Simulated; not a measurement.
# Pd4Cs4Cl4F12, r2SCAN: a self-consistent calculation at fixed positions

Program: an electronic-structure code (development build), plane waves with its own PAW datasets. The cell is disordered. It was generated, and needn't be a real material.

## Input

Lengths are in Å, energies in eV and positions fractional. Keys for the starting density, mixing and convergence are left out.

```yaml
crystal:
  lattice:
    - [8.918452, 0.804597, -2.154472]
    - [0.194563, 8.067281, -0.419838]
    - [0.562267, -1.324112, 8.406668]
  atoms:
    - { symbol: Pd, position: [0.275436, 0.207421, 0.809768] }
    - { symbol: Pd, position: [0.985582, 0.058688, 0.811749] }
    - { symbol: Pd, position: [0.073541, 0.775389, 0.440168] }
    - { symbol: Pd, position: [0.072153, 0.307826, 0.128269] }
    - { symbol: Cs, position: [0.553794, 0.951191, 0.557881] }
    - { symbol: Cs, position: [0.686293, 0.193912, 0.071111] }
    - { symbol: Cs, position: [0.920656, 0.598289, 0.764789] }
    - { symbol: Cs, position: [0.335597, 0.616052, 0.129378] }
    - { symbol: Cl, position: [0.354469, 0.021046, 0.059393] }
    - { symbol: Cl, position: [0.406172, 0.25245, 0.311474] }
    - { symbol: Cl, position: [0.022771, 0.052363, 0.283647] }
    - { symbol: Cl, position: [0.23494, 0.820967, 0.794053] }
    - { symbol: F, position: [0.33448, 0.665743, 0.549563] }
    - { symbol: F, position: [0.629127, 0.545918, 0.485968] }
    - { symbol: F, position: [0.090962, 0.088374, 0.571322] }
    - { symbol: F, position: [0.727629, 0.282304, 0.668679] }
    - { symbol: F, position: [0.648007, 0.300381, 0.446176] }
    - { symbol: F, position: [0.111979, 0.937219, 0.053289] }
    - { symbol: F, position: [0.678151, 0.802192, 0.220736] }
    - { symbol: F, position: [0.964401, 0.797931, 0.137228] }
    - { symbol: F, position: [0.754309, 0.644634, 0.370238] }
    - { symbol: F, position: [0.47646, 0.681241, 0.75564] }
    - { symbol: F, position: [0.199338, 0.223785, 0.40063] }
    - { symbol: F, position: [0.567971, 0.462995, 0.660279] }
kpoints:
  mp_grid: { grid: [2, 3, 3], shift: [0.5, 0.5, 0.0] }
magnetization:
  spin_polarized: false
scf:
  occupations: { method: fermi_dirac }
  lower_state_search: "off"
hamiltonian:
  pseudopotentials: { kind: paw }
  xc: r2scan
basis:
  ecutwfc: 500
```

## Result

- Free energy: -64712.1838 eV per cell, -2696.3410 eV per atom (its zero depends on the PAW datasets)
- Energy extrapolated to zero smearing: -64711.7387 eV per cell
- Valence electrons: 220
- k-points at the start of the run: 9
- Spin: not polarised

Electrons near each atom are the smooth valence density's integral over a sphere (radii in Å: Pd 1.40, Cs 1.40, Cl 1.28, F 0.96). The spheres may overlap, only waves up to 11 Å⁻¹ are summed, and the values aren't ionic charges.

| Atom | Electrons |
|---|---|
| Pd 1 | 16.86 |
| Pd 2 | 16.81 |
| Pd 3 | 16.70 |
| Pd 4 | 16.85 |
| Cs 5 | 6.66 |
| Cs 6 | 6.67 |
| Cs 7 | 6.66 |
| Cs 8 | 6.66 |
| Cl 9 | 6.03 |
| Cl 10 | 5.96 |
| Cl 11 | 5.92 |
| Cl 12 | 5.99 |
| F 13 | 6.55 |
| F 14 | 6.46 |
| F 15 | 6.59 |
| F 16 | 6.53 |
| F 17 | 6.51 |
| F 18 | 6.60 |
| F 19 | 6.52 |
| F 20 | 6.58 |
| F 21 | 6.46 |
| F 22 | 6.49 |
| F 23 | 6.56 |
| F 24 | 6.43 |

Long-wave Fourier components of the smooth valence density, as its integral over the cell times exp(-iG·r), in electrons:

| h k l | d, Å | Re | Im |
|---|---|---|---|
| 1 0 0 | 9.023 | 25.6 | -26.5 |
| 0 0 1 | 8.241 | -12.8 | 3.55 |
| 0 1 0 | 7.878 | 20.0 | -10.2 |
| 1 0 -1 | 6.636 | 12.1 | -5.95 |
| 0 1 -1 | 6.315 | 9.46 | -23.4 |
| 1 1 0 | 6.215 | 23.1 | -21.1 |
| 1 1 -1 | 5.721 | -32.1 | -26.1 |
| 1 -1 0 | 5.689 | 39.8 | -19.4 |
| 1 0 1 | 5.652 | 23.3 | -25.2 |
| 0 1 1 | 5.227 | 27.2 | -11.8 |
| 1 -1 1 | 4.758 | 2.23 | 21.6 |
| 1 -1 -1 | 4.608 | -1.50 | 18.0 |
| 2 0 0 | 4.512 | 12.3 | -35.9 |
| 1 1 1 | 4.443 | -1.61 | 17.7 |

This state isn't known to be the ground state.
